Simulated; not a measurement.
# Sb4Nd2Ni4, r2SCAN +U: a self-consistent calculation at fixed positions

Program: an electronic-structure code (development build), plane waves with its own PAW datasets. The cell is strained, with displaced atoms. It was generated, and needn't be a real material.

## Input

Lengths are in Å, energies in eV and positions fractional. Keys for the starting density, mixing and convergence are left out.

```yaml
crystal:
  lattice:
    - [-2.005465, 6.192132, 4.953136]
    - [4.279478, 0.087259, 0.002935]
    - [2.179984, 2.062108, -4.874943]
  atoms:
    - { symbol: Sb, position: [0.19091, 0.312015, 0.444076] }
    - { symbol: Sb, position: [0.648814, 0.395034, 0.931791] }
    - { symbol: Sb, position: [0.302812, 0.610051, 0.06011] }
    - { symbol: Sb, position: [0.840263, 0.629466, 0.531635] }
    - { symbol: Nd, position: [0.992421, 0.007183, 0.980754] }
    - { symbol: Nd, position: [0.488343, 0.946234, 0.483947] }
    - { symbol: Ni, position: [0.383032, 0.233418, 0.926296] }
    - { symbol: Ni, position: [0.886832, 0.235597, 0.346014] }
    - { symbol: Ni, position: [0.143829, 0.785813, 0.583066] }
    - { symbol: Ni, position: [0.626602, 0.687872, 0.164432] }
kpoints:
  mp_grid: { grid: [3, 5, 4], shift: [0.0, 0.0, 0.0] }
magnetization:
  spin_polarized: false
scf:
  occupations: { method: fermi_dirac }
hamiltonian:
  pseudopotentials: { kind: paw }
  xc: r2scan
  hubbard:
    projectors: all-electron-ortho-atomic
    sites:
      - { species: Nd, l: f, u_eff: 7.2 }
      - { species: Ni, l: d, u_eff: 2.24 }
basis:
  ecutwfc: 500
```

## Result

- Free energy: -64055.4782 eV per cell, -6405.5478 eV per atom (its zero depends on the PAW datasets)
- Energy extrapolated to zero smearing: -64055.3904 eV per cell
- Valence electrons: 160
- k-points at the start of the run: 31
- Spin: not polarised

Electrons near each atom are the smooth valence density's integral over a sphere (radii in Å: Sb 1.40, Nd 1.40, Ni 1.38). The spheres may overlap, only waves up to 11 Å⁻¹ are summed, and the values aren't ionic charges.

| Atom | Electrons |
|---|---|
| Sb 1 | 13.95 |
| Sb 2 | 13.74 |
| Sb 3 | 13.72 |
| Sb 4 | 13.63 |
| Nd 5 | 11.72 |
| Nd 6 | 11.78 |
| Ni 7 | 18.45 |
| Ni 8 | 18.19 |
| Ni 9 | 18.50 |
| Ni 10 | 18.34 |

Eigenvalues of the Hubbard occupation matrices (for one spin):

- Nd 5 4f: 0.00 0.00 0.01 0.01 0.01 0.88 0.97
- Nd 6 4f: 0.00 0.00 0.01 0.01 0.01 0.84 0.97
- Ni 7 3d: 0.88 0.90 0.90 0.93 0.95
- Ni 8 3d: 0.87 0.90 0.91 0.93 0.94
- Ni 9 3d: 0.88 0.89 0.90 0.93 0.95
- Ni 10 3d: 0.87 0.90 0.91 0.93 0.94

Long-wave Fourier components of the smooth valence density, as its integral over the cell times exp(-iG·r), in electrons:

| h k l | d, Å | Re | Im |
|---|---|---|---|
| 1 0 0 | 7.652 | -1.38 | -4.95 |
| 0 0 1 | 5.072 | -1.45 | -13.0 |
| 1 0 -1 | 4.895 | -47.8 | 1.50 |
| 0 1 0 | 3.920 | -10.6 | -0.73 |
| 1 -1 -1 | 3.918 | -7.38 | 1.08 |
| 2 0 0 | 3.826 | -6.77 | 1.10 |
| 0 1 1 | 3.783 | -9.47 | -5.87 |
| 1 0 1 | 3.776 | -15.7 | 0.81 |
| 1 -1 0 | 3.663 | 11.0 | -6.59 |
| 2 0 -1 | 3.563 | 1.95 | 2.79 |
| 1 1 0 | 3.338 | 6.04 | -9.79 |
| 2 -1 -1 | 3.252 | -3.01 | 9.84 |
| 1 1 1 | 3.032 | -6.64 | 10.2 |
| 2 -1 0 | 2.909 | -8.01 | 10.1 |

This state isn't known to be the ground state.
